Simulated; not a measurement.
# O6TaYCs2, a composed functional: a self-consistent calculation at fixed positions

Program: an electronic-structure code (development build), plane waves with its own PAW datasets. The cell is a known structure type with other elements put in, at an estimated volume. It was generated, and needn't be a real material.

## Input

Lengths are in Å, energies in eV and positions fractional. Keys for the starting density, mixing and convergence are left out.

```yaml
crystal:
  lattice:
    - [0.0, 6.144947, 0.0]
    - [6.144947, 0.0, 0.0]
    - [3.072474, 3.072474, -4.357983]
  atoms:
    - { symbol: O, position: [0.278, 0.242, 0.0] }
    - { symbol: O, position: [0.242, 0.722, 0.0] }
    - { symbol: O, position: [0.722, 0.758, 0.0] }
    - { symbol: O, position: [0.758, 0.278, 0.0] }
    - { symbol: Ta, position: [0.5, 0.5, 0.0] }
    - { symbol: O, position: [0.269, 0.269, 0.462] }
    - { symbol: O, position: [0.731, 0.731, 0.538] }
    - { symbol: "Y", position: [0.0, 0.0, 0.0] }
    - { symbol: Cs, position: [0.75, 0.25, 0.5] }
    - { symbol: Cs, position: [0.25, 0.75, 0.5] }
kpoints:
  mp_grid: { grid: [4, 4, 4], shift: [0.0, 0.0, 0.0] }
magnetization:
  spin_polarized: false
scf:
  occupations: { method: fermi_dirac }
  lower_state_search: "off"
hamiltonian:
  pseudopotentials: { kind: paw }
  xc: { exchange: { rpbe: 0.29, b88: 0.71 }, correlation: pbe }
basis:
  ecutwfc: 420
```

## Result

- Free energy: -28621.6623 eV per cell, -2862.1662 eV per atom (its zero depends on the PAW datasets)
- Energy extrapolated to zero smearing: -28621.4837 eV per cell
- Valence electrons: 78
- k-points at the start of the run: 14
- Spin: not polarised

Electrons near each atom are the smooth valence density's integral over a sphere (radii in Å: O 0.95, Ta 1.40, Y 1.40, Cs 1.40). The spheres may overlap, only waves up to 11 Å⁻¹ are summed, and the values aren't ionic charges.

| Atom | Electrons |
|---|---|
| O 1 | 5.60 |
| O 2 | 5.60 |
| O 3 | 5.60 |
| O 4 | 5.60 |
| Ta 5 | 11.39 |
| O 6 | 5.62 |
| O 7 | 5.62 |
| Y 8 | 8.96 |
| Cs 9 | 6.76 |
| Cs 10 | 6.76 |

Long-wave Fourier components of the smooth valence density, as its integral over the cell times exp(-iG·r), in electrons:

| h k l | d, Å | Re | Im |
|---|---|---|---|
| 0 1 0 | 5.022 | -4.35 | 0.00 |
| 0 1 1 | 5.022 | -4.35 | 0.00 |
| 1 0 0 | 5.022 | -4.35 | 0.00 |
| 1 0 1 | 5.022 | -4.35 | 0.00 |
| 0 0 1 | 4.358 | 16.6 | 0.00 |
| 1 1 1 | 4.345 | 16.1 | 0.00 |
| 1 -1 0 | 4.345 | 16.1 | 0.00 |
| 1 1 2 | 3.077 | 9.22 | 0.00 |
| 1 1 0 | 3.077 | 9.22 | 0.00 |
| 1 -1 1 | 3.077 | 9.22 | 0.00 |
| 1 -1 -1 | 3.077 | 9.22 | 0.00 |
| 0 2 1 | 3.072 | 9.72 | 0.00 |
| 2 0 1 | 3.072 | 9.72 | 0.00 |
| 0 1 2 | 2.627 | 0.95 | 0.00 |

This state isn't known to be the ground state.
